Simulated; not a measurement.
# P2Ni2Y, a composed functional: a self-consistent calculation at fixed positions

Program: an electronic-structure code (development build), plane waves with its own PAW datasets. The cell is strained, with displaced atoms. It was generated, and needn't be a real material.

## Input

Lengths are in Å, energies in eV and positions fractional. Keys for the starting density, mixing and convergence are left out.

```yaml
crystal:
  lattice:
    - [-0.010901, 3.959297, 0.0006]
    - [3.943064, -0.010901, -0.000602]
    - [1.966809, 1.973472, -4.788571]
  atoms:
    - { symbol: P, position: [0.356946, 0.379878, 0.258129] }
    - { symbol: P, position: [0.62588, 0.62897, 0.74666] }
    - { symbol: Ni, position: [0.767516, 0.260951, 0.488703] }
    - { symbol: Ni, position: [0.24946, 0.731465, 0.508708] }
    - { symbol: "Y", position: [0.009581, 0.027772, 0.991197] }
kpoints:
  mp_grid: { grid: [3, 3, 2], shift: [0, 0, 0] }
magnetization:
  spin_polarized: false
scf:
  occupations: { method: fermi_dirac }
hamiltonian:
  pseudopotentials: { kind: paw }
  xc: { preset: r2scan0, exx: 0.251 }
basis:
  ecutwfc: 500
```

## Result

The hybrid ran on the mesh above. Its free energy and density were then corrected to a 5×5×4 mesh, by adding the change that an r2SCAN run showed between the two meshes.

- Free energy: -17066.9431 eV per cell, -3413.3886 eV per atom (its zero depends on the PAW datasets)
- Valence electrons: 57
- k-points at the start of the run: 10
- Spin: not polarised

Electrons near each atom are the smooth valence density's integral over a sphere (radii in Å: P 1.39, Ni 1.38, Y 1.40). The spheres may overlap, only waves up to 11 Å⁻¹ are summed, and the values aren't ionic charges.

| Atom | Electrons |
|---|---|
| P 1 | 4.92 |
| P 2 | 4.86 |
| Ni 3 | 18.14 |
| Ni 4 | 18.14 |
| Y 5 | 8.82 |

Long-wave Fourier components of the smooth valence density, as its integral over the cell times exp(-iG·r), in electrons:

| h k l | d, Å | Re | Im |
|---|---|---|---|
| 0 0 1 | 4.789 | -24.5 | 0.18 |
| 1 0 0 | 3.659 | 4.75 | -0.66 |
| 1 0 1 | 3.659 | 2.94 | -0.19 |
| 0 1 1 | 3.647 | 3.81 | -0.60 |
| 0 1 0 | 3.646 | -0.06 | -1.09 |
| 1 -1 0 | 2.802 | -18.8 | 2.87 |
| 1 1 1 | 2.786 | -18.8 | -0.24 |
| 1 0 -1 | 2.486 | 2.66 | -0.17 |
| 1 0 2 | 2.485 | 3.80 | 0.30 |
| 0 1 2 | 2.482 | 6.42 | -0.32 |
| 0 1 -1 | 2.481 | 9.27 | -0.88 |
| 1 -1 -1 | 2.419 | 27.9 | -1.89 |
| 1 -1 1 | 2.418 | 28.0 | -1.04 |
| 1 1 2 | 2.408 | 28.1 | -0.80 |

This state isn't known to be the ground state.
